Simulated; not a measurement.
# Mn10Gd2, r2SCAN: a self-consistent calculation at fixed positions

Program: an electronic-structure code (development build), plane waves with its own PAW datasets. The cell is a known structure type with other elements put in, then strained and with its atoms displaced. It was generated, and needn't be a real material.

## Input

Lengths are in Å, energies in eV and positions fractional. Keys for the starting density, mixing and convergence are left out.

```yaml
crystal:
  lattice:
    - [5.108408, 0.095443, -0.026396]
    - [-2.471548, 4.365673, 0.027633]
    - [-0.0436, 0.027532, 8.444019]
  atoms:
    - { symbol: Mn, position: [0.344618, 0.661764, 0.63049] }
    - { symbol: Mn, position: [0.664789, 0.339747, 0.152938] }
    - { symbol: Mn, position: [0.168427, 0.8176, 0.961308] }
    - { symbol: Mn, position: [0.347118, 0.176701, 0.445317] }
    - { symbol: Mn, position: [0.183564, 0.350848, 0.955406] }
    - { symbol: Mn, position: [0.817924, 0.14673, 0.444166] }
    - { symbol: Mn, position: [0.642816, 0.823101, 0.950046] }
    - { symbol: Mn, position: [0.830794, 0.661554, 0.454735] }
    - { symbol: Mn, position: [0.00169, 0.000542, 0.187006] }
    - { symbol: Mn, position: [0.985942, 0.992399, 0.690158] }
    - { symbol: Gd, position: [0.328333, 0.666634, 0.242477] }
    - { symbol: Gd, position: [0.649077, 0.31439, 0.743889] }
kpoints:
  mp_grid: { grid: [4, 4, 2], shift: [0.0, 0.0, 0.5] }
magnetization:
  spin_polarized: false
scf:
  occupations: { method: methfessel_paxton, width: 0.0137 }
hamiltonian:
  pseudopotentials: { kind: paw }
  xc: r2scan
basis:
  ecutwfc: 500
```

## Result

- Free energy: -57702.8446 eV per cell, -4808.5704 eV per atom (its zero depends on the PAW datasets)
- Energy extrapolated to zero smearing: -57702.8444 eV per cell
- Valence electrons: 186
- k-points at the start of the run: 16
- Spin: not polarised

Electrons near each atom are the smooth valence density's integral over a sphere (radii in Å: Mn 1.40, Gd 1.40). The spheres may overlap, only waves up to 11 Å⁻¹ are summed, and the values aren't ionic charges.

| Atom | Electrons |
|---|---|
| Mn 1 | 14.11 |
| Mn 2 | 14.14 |
| Mn 3 | 14.65 |
| Mn 4 | 14.56 |
| Mn 5 | 14.62 |
| Mn 6 | 14.62 |
| Mn 7 | 14.59 |
| Mn 8 | 14.60 |
| Mn 9 | 14.59 |
| Mn 10 | 14.50 |
| Gd 11 | 16.02 |
| Gd 12 | 15.96 |

Long-wave Fourier components of the smooth valence density, as its integral over the cell times exp(-iG·r), in electrons:

| h k l | d, Å | Re | Im |
|---|---|---|---|
| 0 0 1 | 8.444 | -0.55 | -3.08 |
| 1 0 0 | 4.492 | 4.51 | -0.18 |
| 0 1 0 | 4.411 | 9.35 | 1.89 |
| 1 -1 0 | 4.349 | 10.3 | 1.74 |
| 0 0 2 | 4.222 | 11.3 | -1.42 |
| 1 0 -1 | 3.975 | 1.82 | -9.60 |
| 1 0 1 | 3.957 | -0.19 | -13.5 |
| 0 1 1 | 3.921 | -2.77 | 9.28 |
| 0 1 -1 | 3.899 | -1.16 | 8.40 |
| 1 -1 -1 | 3.886 | 0.56 | 7.04 |
| 1 -1 1 | 3.847 | -3.80 | 9.18 |
| 1 0 -2 | 3.085 | 5.39 | -3.29 |
| 1 0 2 | 3.068 | 3.41 | -3.81 |
| 0 1 2 | 3.060 | 4.97 | 7.93 |

This state isn't known to be the ground state.
